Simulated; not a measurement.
# Th2Se6Mn2, r2SCAN: a self-consistent calculation at fixed positions

Program: an electronic-structure code (development build), plane waves with its own PAW datasets. The cell is strained, with displaced atoms. It was generated, and needn't be a real material.

## Input

Lengths are in Å, energies in eV and positions fractional. Keys for the starting density, mixing and convergence are left out.

```yaml
crystal:
  lattice:
    - [4.03199, 0.044907, -0.006894]
    - [1.944714, -6.133303, 0.074673]
    - [0.015888, 0.113419, -9.390759]
  atoms:
    - { symbol: Th, position: [0.740261, 0.520379, 0.743914] }
    - { symbol: Th, position: [0.279897, 0.470607, 0.236682] }
    - { symbol: Se, position: [0.073301, 0.831748, 0.760506] }
    - { symbol: Se, position: [0.97068, 0.1608, 0.242837] }
    - { symbol: Mn, position: [0.003401, 0.027774, 0.005246] }
    - { symbol: Mn, position: [0.980824, 0.013804, 0.500173] }
    - { symbol: Se, position: [0.32751, 0.290955, 0.953582] }
    - { symbol: Se, position: [0.645165, 0.724252, 0.448686] }
    - { symbol: Se, position: [0.664529, 0.702853, 0.056911] }
    - { symbol: Se, position: [0.376821, 0.279996, 0.545992] }
kpoints:
  mp_grid: { grid: [5, 3, 2], shift: [0.0, 0.5, 0.0] }
magnetization:
  spin_polarized: false
scf:
  occupations: { method: fermi_dirac }
  lower_state_search: "off"
hamiltonian:
  pseudopotentials: { kind: paw }
  xc: r2scan
total_charge: -2
basis:
  ecutwfc: 500
```

## Result

- Free energy: -67150.8156 eV per cell, -6715.0816 eV per atom (its zero depends on the PAW datasets)
- Energy extrapolated to zero smearing: -67150.7814 eV per cell
- Valence electrons: 152
- k-points at the start of the run: 16
- Spin: not polarised

Electrons near each atom are the smooth valence density's integral over a sphere (radii in Å: Th 1.40, Se 1.40, Mn 1.40). The spheres may overlap, only waves up to 11 Å⁻¹ are summed, and the values aren't ionic charges.

| Atom | Electrons |
|---|---|
| Th 1 | 8.62 |
| Th 2 | 8.67 |
| Se 3 | 15.36 |
| Se 4 | 15.48 |
| Mn 5 | 14.43 |
| Mn 6 | 14.32 |
| Se 7 | 15.29 |
| Se 8 | 15.19 |
| Se 9 | 15.23 |
| Se 10 | 15.22 |

Long-wave Fourier components of the smooth valence density, as its integral over the cell times exp(-iG·r), in electrons:

| h k l | d, Å | Re | Im |
|---|---|---|---|
| 0 0 1 | 9.389 | 1.96 | -1.90 |
| 0 1 0 | 6.153 | 11.4 | -3.79 |
| 0 1 -1 | 5.206 | 7.37 | -0.71 |
| 0 1 1 | 5.089 | -11.9 | -2.04 |
| 0 0 2 | 4.694 | 28.0 | -2.76 |
| 1 0 0 | 3.857 | 16.8 | -1.15 |
| 1 1 0 | 3.805 | 8.72 | -3.57 |
| 0 1 -2 | 3.777 | 14.9 | -5.99 |
| 0 1 2 | 3.688 | 10.0 | -2.98 |
| 1 0 1 | 3.581 | 15.0 | -4.39 |
| 1 0 -1 | 3.554 | -4.30 | -3.62 |
| 1 1 -1 | 3.533 | 15.7 | -5.85 |
| 1 1 1 | 3.521 | -17.9 | -1.65 |
| 0 0 3 | 3.130 | -5.44 | -2.95 |

This state isn't known to be the ground state.
